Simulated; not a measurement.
# Hf2PtTeGe2, PBE: a self-consistent calculation at fixed positions

Program: an electronic-structure code (development build), plane waves with its own PAW datasets. The cell is a crystal's, with a point defect. It was generated, and needn't be a real material.

## Input

Lengths are in Å, energies in eV and positions fractional. Keys for the starting density, mixing and convergence are left out.

```yaml
crystal:
  lattice:
    - [3.735974, 0.035836, 0.051909]
    - [0.035836, 3.784538, -0.031794]
    - [0.114011, -0.069833, 8.321363]
  atoms:
    - { symbol: Hf, position: [0.000409, 0.491835, 0.226102] }
    - { symbol: Hf, position: [0.514753, 0.027443, 0.755637] }
    - { symbol: Pt, position: [0.989732, 0.507786, 0.618819] }
    - { symbol: Te, position: [0.476189, 0.026077, 0.368103] }
    - { symbol: Ge, position: [0.011746, 0.994886, 0.995682] }
    - { symbol: Ge, position: [0.499248, 0.456169, 0.988376] }
kpoints:
  mp_grid: { grid: [5, 5, 2], shift: [0.0, 0.5, 0.0] }
magnetization:
  spin_polarized: false
scf:
  occupations: { method: fermi_dirac }
  lower_state_search: "off"
hamiltonian:
  pseudopotentials: { kind: paw }
  xc: pbe
basis:
  ecutwfc: 420
```

## Result

- Free energy: -59538.0895 eV per cell, -9923.0149 eV per atom (its zero depends on the PAW datasets)
- Energy extrapolated to zero smearing: -59538.0664 eV per cell
- Valence electrons: 114
- k-points at the start of the run: 26
- Spin: not polarised

Electrons near each atom are the smooth valence density's integral over a sphere (radii in Å: Hf 1.40, Pt 1.40, Te 1.40, Ge 1.40). The spheres may overlap, only waves up to 11 Å⁻¹ are summed, and the values aren't ionic charges.

| Atom | Electrons |
|---|---|
| Hf 1 | 24.16 |
| Hf 2 | 24.02 |
| Pt 3 | 16.92 |
| Te 4 | 14.26 |
| Ge 5 | 13.35 |
| Ge 6 | 13.39 |

Long-wave Fourier components of the smooth valence density, as its integral over the cell times exp(-iG·r), in electrons:

| h k l | d, Å | Re | Im |
|---|---|---|---|
| 0 0 1 | 8.318 | 8.64 | 2.14 |
| 0 0 2 | 4.159 | -17.8 | -4.30 |
| 0 1 0 | 3.784 | -1.90 | -8.27 |
| 1 0 0 | 3.734 | 2.02 | 0.12 |
| 0 1 -1 | 3.467 | -0.61 | -22.9 |
| 1 0 1 | 3.443 | -3.25 | -22.3 |
| 0 1 1 | 3.422 | 1.00 | 18.7 |
| 1 0 -1 | 3.372 | 3.68 | 21.5 |
| 0 1 -2 | 2.823 | -3.84 | -22.7 |
| 1 0 2 | 2.818 | 4.11 | -28.0 |
| 0 1 2 | 2.775 | 0.75 | 25.5 |
| 0 0 3 | 2.773 | 22.3 | 3.71 |
| 1 0 -2 | 2.741 | 0.26 | 23.3 |
| 1 1 0 | 2.684 | -31.8 | 5.53 |

This state isn't known to be the ground state.
